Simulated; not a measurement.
# AgCdCu2La2Se2O2, r2SCAN +U: a self-consistent calculation at fixed positions

Program: an electronic-structure code (development build), plane waves with its own PAW datasets. The cell is a stack of two films. It was generated, and needn't be a real material.

## Input

Lengths are in Å, energies in eV and positions fractional. Keys for the starting density, mixing and convergence are left out.

```yaml
crystal:
  lattice:
    - [3.601141, -0.049212, -0.001472]
    - [0.049212, -3.730184, -0.159654]
    - [-0.005619, 0.609484, 14.539637]
  atoms:
    - { symbol: Ag, position: [0.177774, 0.186671, 0.131376] }
    - { symbol: Cd, position: [0.619221, 0.668695, 0.032531] }
    - { symbol: Cu, position: [0.125834, 0.861405, 0.544029], spin: 1.0 }
    - { symbol: Cu, position: [0.602447, 0.445955, 0.553341], spin: 1.0 }
    - { symbol: La, position: [0.635003, 0.88597, 0.277736] }
    - { symbol: La, position: [0.092503, 0.382891, 0.822539] }
    - { symbol: Se, position: [0.608142, 0.858204, 0.687577] }
    - { symbol: Se, position: [0.115808, 0.415981, 0.421227] }
    - { symbol: O, position: [0.122812, 0.927285, 0.924095] }
    - { symbol: O, position: [0.564062, 0.43217, 0.929498] }
kpoints:
  mp_grid: { grid: [5, 5, 2], shift: [0.5, 0.0, 0.0] }
magnetization:
  spin_polarized: true
scf:
  occupations: { method: methfessel_paxton, width: 0.035 }
hamiltonian:
  pseudopotentials: { kind: paw }
  xc: r2scan
  hubbard:
    projectors: all-electron-ortho-atomic
    sites: [{ species: Cu, l: d, u: 6.14, j: 0.71 }]
basis:
  ecutwfc: 500
```

## Result

- Free energy: -53758.5029 eV per cell, -5375.8503 eV per atom (its zero depends on the PAW datasets)
- Energy extrapolated to zero smearing: -53758.5028 eV per cell
- Valence electrons: 143
- k-points at the start of the run: 26
- Spin: collinear
- Total spin moment of the cell: about 1.6 μB

Electrons near each atom are the smooth valence density's integral over a sphere (radii in Å: Ag 1.40, Cd 1.40, Cu 1.40, La 1.40, Se 1.40, O 0.95). The spheres may overlap, only waves up to 11 Å⁻¹ are summed, and the values aren't ionic charges. The spin moments are the program's own, from other spheres that don't overlap.

| Atom | Electrons | Spin moment, μB |
|---|---|---|
| Ag 1 | 18.06 | 0.05 |
| Cd 2 | 19.49 | 0.02 |
| Cu 3 | 18.53 | 0.01 |
| Cu 4 | 18.56 | 0.01 |
| La 5 | 8.19 | 0.29 |
| La 6 | 8.30 | -0.01 |
| Se 7 | 15.15 | 0.01 |
| Se 8 | 15.15 | 0.01 |
| O 9 | 5.56 | 0.40 |
| O 10 | 5.89 | 0.24 |

Long-wave Fourier components of the smooth valence density, as its integral over the cell times exp(-iG·r), in electrons:

| h k l | d, Å | Re | Im |
|---|---|---|---|
| 0 0 1 | 14.500 | -10.3 | 5.08 |
| 0 0 2 | 7.250 | 35.8 | -24.3 |
| 0 0 3 | 4.833 | -9.38 | 3.91 |
| 0 1 0 | 3.719 | -9.48 | 10.3 |
| 0 1 -1 | 3.678 | 18.5 | -3.08 |
| 0 0 4 | 3.625 | 1.83 | -13.2 |
| 1 0 0 | 3.600 | -6.65 | -5.31 |
| 0 1 1 | 3.531 | -9.03 | -2.76 |
| 1 0 1 | 3.495 | -19.0 | -5.40 |
| 1 0 -1 | 3.493 | 3.02 | 13.6 |
| 0 1 -2 | 3.429 | -30.6 | 21.9 |
| 1 0 2 | 3.226 | 5.67 | 11.3 |
| 1 0 -2 | 3.223 | -5.23 | -18.9 |
| 0 1 2 | 3.201 | -13.4 | -5.47 |

This state isn't known to be the ground state.
